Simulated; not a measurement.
# N2Se6Rb2, a composed functional: a self-consistent calculation at fixed positions

Program: an electronic-structure code (development build), plane waves with its own PAW datasets. The cell is a known structure type with other elements put in, at an estimated volume. It was generated, and needn't be a real material.

## Input

Lengths are in Å, energies in eV and positions fractional. Keys for the starting density, mixing and convergence are left out.

```yaml
crystal:
  lattice:
    - [6.279834, 0.0, 0.0]
    - [3.139917, -6.678438, 0.0]
    - [2.796672, 0.0, -6.863307]
  atoms:
    - { symbol: "N", position: [0.578, 0.844, 0.75] }
    - { symbol: "N", position: [0.422, 0.156, 0.25] }
    - { symbol: Se, position: [0.195, 0.61, 0.75] }
    - { symbol: Se, position: [0.805, 0.39, 0.25] }
    - { symbol: Se, position: [0.8047, 0.8226, 0.9443] }
    - { symbol: Se, position: [0.3727, 0.8226, 0.5557] }
    - { symbol: Se, position: [0.1953, 0.1774, 0.0557] }
    - { symbol: Se, position: [0.6273, 0.1774, 0.4443] }
    - { symbol: Rb, position: [0.1476, 0.7048, 0.25] }
    - { symbol: Rb, position: [0.8524, 0.2952, 0.75] }
kpoints:
  mp_grid: { grid: [4, 3, 3], shift: [0.0, 0.0, 0.0] }
magnetization:
  spin_polarized: false
scf:
  occupations: { method: cold, width: 0.0111 }
  lower_state_search: "off"
hamiltonian:
  pseudopotentials: { kind: paw }
  xc: { exchange: { slater: 0.88, b88: 0.12 }, correlation: lyp }
basis:
  ecutwfc: 420
```

## Result

- Free energy: -39193.0616 eV per cell, -3919.3062 eV per atom (its zero depends on the PAW datasets)
- Energy extrapolated to zero smearing: -39193.0615 eV per cell
- Valence electrons: 124
- k-points at the start of the run: 19
- Spin: not polarised

Electrons near each atom are the smooth valence density's integral over a sphere (radii in Å: N 1.02, Se 1.40, Rb 1.40). The spheres may overlap, only waves up to 11 Å⁻¹ are summed, and the values aren't ionic charges.

| Atom | Electrons |
|---|---|
| N 1 | 4.25 |
| N 2 | 4.25 |
| Se 3 | 15.02 |
| Se 4 | 15.02 |
| Se 5 | 14.84 |
| Se 6 | 14.84 |
| Se 7 | 14.84 |
| Se 8 | 14.84 |
| Rb 9 | 7.43 |
| Rb 10 | 7.43 |

Long-wave Fourier components of the smooth valence density, as its integral over the cell times exp(-iG·r), in electrons:

| h k l | d, Å | Re | Im |
|---|---|---|---|
| 0 1 0 | 6.678 | 4.39 | 0.00 |
| 1 0 0 | 5.332 | -0.43 | 0.00 |
| 1 1 0 | 5.332 | -0.42 | 0.00 |
| 1 0 1 | 5.164 | 35.8 | 0.00 |
| 1 1 1 | 5.164 | -35.8 | 0.00 |
| 0 1 1 | 4.786 | -28.7 | 0.00 |
| 0 1 -1 | 4.786 | 28.7 | 0.00 |
| 1 0 -1 | 3.644 | 14.3 | 0.00 |
| 1 1 -1 | 3.644 | -14.3 | 0.00 |
| 1 2 0 | 3.535 | -29.2 | 0.00 |
| 1 -1 0 | 3.535 | -29.2 | 0.00 |
| 1 0 2 | 3.486 | -38.8 | 0.00 |
| 1 1 2 | 3.486 | -38.8 | 0.00 |
| 1 2 1 | 3.485 | -16.9 | 0.00 |

This state isn't known to be the ground state.
